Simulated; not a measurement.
# O2S6Na6I2, a composed functional: a self-consistent calculation at fixed positions

Program: an electronic-structure code (development build), plane waves with its own PAW datasets. The cell is a known structure type with other elements put in, then strained and with its atoms displaced. It was generated, and needn't be a real material.

## Input

Lengths are in Å, energies in eV and positions fractional. Keys for the starting density, mixing and convergence are left out.

```yaml
crystal:
  lattice:
    - [5.023853, 6.154997, 0.03258]
    - [4.98903, -6.126314, -0.066018]
    - [0.020858, -0.050658, -6.412473]
  atoms:
    - { symbol: O, position: [0.80022, 0.193776, 0.388759] }
    - { symbol: O, position: [0.196295, 0.801002, 0.888995] }
    - { symbol: S, position: [0.618762, 0.379596, 0.724107] }
    - { symbol: S, position: [0.378701, 0.617698, 0.228113] }
    - { symbol: Na, position: [0.318908, 0.086095, 0.747307] }
    - { symbol: Na, position: [0.685322, 0.918041, 0.252072] }
    - { symbol: Na, position: [0.916745, 0.681495, 0.749542] }
    - { symbol: Na, position: [0.081916, 0.31495, 0.25487] }
    - { symbol: S, position: [0.692317, 0.955395, 0.770564] }
    - { symbol: S, position: [0.311313, 0.047371, 0.272458] }
    - { symbol: S, position: [0.046038, 0.310254, 0.770956] }
    - { symbol: S, position: [0.95707, 0.69306, 0.272044] }
    - { symbol: I, position: [0.792288, 0.204278, 0.64494] }
    - { symbol: I, position: [0.204939, 0.794181, 0.141676] }
    - { symbol: Na, position: [0.367415, 0.634196, 0.706881] }
    - { symbol: Na, position: [0.628734, 0.369124, 0.202031] }
kpoints:
  mp_grid: { grid: [3, 3, 3], shift: [0.0, 0.0, 0.5] }
magnetization:
  spin_polarized: false
scf:
  occupations: { method: fermi_dirac, width: 0.1373 }
  lower_state_search: "off"
hamiltonian:
  pseudopotentials: { kind: paw }
  xc: { exchange: r2scan, correlation: pbe }
basis:
  ecutwfc: 500
```

## Result

- Free energy: -30554.2957 eV per cell, -1909.6435 eV per atom (its zero depends on the PAW datasets)
- Energy extrapolated to zero smearing: -30554.2614 eV per cell
- Valence electrons: 136
- k-points at the start of the run: 14
- Spin: not polarised

Electrons near each atom are the smooth valence density's integral over a sphere (radii in Å: O 0.95, S 1.32, Na 1.40, I 1.40). The spheres may overlap, only waves up to 11 Å⁻¹ are summed, and the values aren't ionic charges.

| Atom | Electrons |
|---|---|
| O 1 | 6.02 |
| O 2 | 6.06 |
| S 3 | 5.55 |
| S 4 | 5.55 |
| Na 5 | 8.17 |
| Na 6 | 8.18 |
| Na 7 | 8.17 |
| Na 8 | 8.17 |
| S 9 | 5.65 |
| S 10 | 5.57 |
| S 11 | 5.58 |
| S 12 | 5.61 |
| I 13 | 16.56 |
| I 14 | 16.63 |
| Na 15 | 8.17 |
| Na 16 | 8.17 |

Long-wave Fourier components of the smooth valence density, as its integral over the cell times exp(-iG·r), in electrons:

| h k l | d, Å | Re | Im |
|---|---|---|---|
| 1 0 0 | 7.782 | 6.76 | -0.04 |
| 0 1 0 | 7.738 | 7.15 | -0.21 |
| 0 0 1 | 6.412 | -0.28 | 0.23 |
| 1 -1 0 | 6.140 | -32.4 | -0.10 |
| 1 1 0 | 5.006 | 26.2 | 1.19 |
| 0 1 1 | 4.974 | 7.95 | 20.8 |
| 1 0 -1 | 4.960 | 8.50 | -20.6 |
| 1 0 1 | 4.937 | -8.33 | -20.8 |
| 0 1 -1 | 4.901 | -8.60 | 21.1 |
| 1 -1 -1 | 4.470 | -0.88 | -13.6 |
| 1 -1 1 | 4.400 | 0.72 | -14.8 |
| 1 1 1 | 3.959 | 0.83 | -0.18 |
| 1 1 -1 | 3.933 | 0.65 | 0.14 |
| 2 0 0 | 3.891 | -30.4 | -0.21 |

This state isn't known to be the ground state.
